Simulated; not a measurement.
# F11Ni2VNa, r2SCAN: a self-consistent calculation at fixed positions

Program: an electronic-structure code (development build), plane waves with its own PAW datasets. The cell is a known structure type with other elements put in, then strained and with its atoms displaced. It was generated, and needn't be a real material.

## Input

Lengths are in Å, energies in eV and positions fractional. Keys for the starting density, mixing and convergence are left out.

```yaml
crystal:
  lattice:
    - [4.245666, 3.132482, -0.015762]
    - [4.277818, -3.175793, -0.00578]
    - [3.202441, -0.005929, -6.525811]
  atoms:
    - { symbol: F, position: [0.256374, 0.267787, 0.891884] }
    - { symbol: F, position: [0.721817, 0.71974, 0.11491] }
    - { symbol: Ni, position: [0.490252, 0.51072, 0.767303] }
    - { symbol: Ni, position: [0.49217, 0.503964, 0.239296] }
    - { symbol: V, position: [4.0e-06, 0.009555, 0.505363] }
    - { symbol: F, position: [0.488668, 0.504274, 0.501295] }
    - { symbol: F, position: [0.215711, 0.802004, 0.692692] }
    - { symbol: F, position: [0.207237, 0.784624, 0.307227] }
    - { symbol: F, position: [0.772282, 0.201422, 0.301021] }
    - { symbol: F, position: [0.803064, 0.220828, 0.68505] }
    - { symbol: F, position: [0.324525, 0.678557, 0.000926] }
    - { symbol: F, position: [0.670417, 0.323864, 0.991113] }
    - { symbol: Na, position: [0.996775, 0.008885, 0.992268] }
    - { symbol: F, position: [0.240969, 0.248771, 0.351266] }
    - { symbol: F, position: [0.721677, 0.748065, 0.655088] }
kpoints:
  mp_grid: { grid: [4, 4, 3], shift: [0.0, 0.5, 0.0] }
magnetization:
  spin_polarized: false
scf:
  occupations: { method: fermi_dirac }
  lower_state_search: "off"
hamiltonian:
  pseudopotentials: { kind: paw }
  xc: r2scan
total_charge: -1
basis:
  ecutwfc: 500
```

## Result

- Free energy: -24998.9250 eV per cell, -1666.5950 eV per atom (its zero depends on the PAW datasets)
- Energy extrapolated to zero smearing: -24998.6952 eV per cell
- Valence electrons: 136
- k-points at the start of the run: 24
- Spin: not polarised

Electrons near each atom are the smooth valence density's integral over a sphere (radii in Å: F 0.96, Ni 1.38, V 1.40, Na 1.40). The spheres may overlap, only waves up to 11 Å⁻¹ are summed, and the values aren't ionic charges.

| Atom | Electrons |
|---|---|
| F 1 | 6.75 |
| F 2 | 6.79 |
| Ni 3 | 18.69 |
| Ni 4 | 18.84 |
| V 5 | 12.83 |
| F 6 | 6.77 |
| F 7 | 6.79 |
| F 8 | 6.78 |
| F 9 | 6.76 |
| F 10 | 6.78 |
| F 11 | 6.77 |
| F 12 | 6.77 |
| Na 13 | 8.82 |
| F 14 | 6.77 |
| F 15 | 6.78 |

Long-wave Fourier components of the smooth valence density, as its integral over the cell times exp(-iG·r), in electrons:

| h k l | d, Å | Re | Im |
|---|---|---|---|
| 0 0 1 | 6.518 | -0.23 | 0.83 |
| 0 1 0 | 4.890 | -20.8 | 0.42 |
| 1 0 0 | 4.840 | -21.8 | -2.32 |
| 0 1 1 | 4.577 | -10.4 | 0.91 |
| 1 0 1 | 4.550 | -9.19 | 0.97 |
| 1 1 1 | 4.208 | -2.42 | 0.93 |
| 1 1 0 | 3.821 | 64.3 | -3.28 |
| 0 1 -1 | 3.471 | -4.95 | -0.45 |
| 1 0 -1 | 3.447 | -4.93 | -0.33 |
| 1 1 2 | 3.305 | -15.0 | 0.39 |
| 0 0 2 | 3.259 | -13.4 | 1.05 |
| 1 -1 0 | 3.154 | 43.8 | 5.37 |
| 0 1 2 | 3.151 | 47.7 | -3.63 |
| 1 0 2 | 3.147 | 48.5 | 0.43 |

This state isn't known to be the ground state.
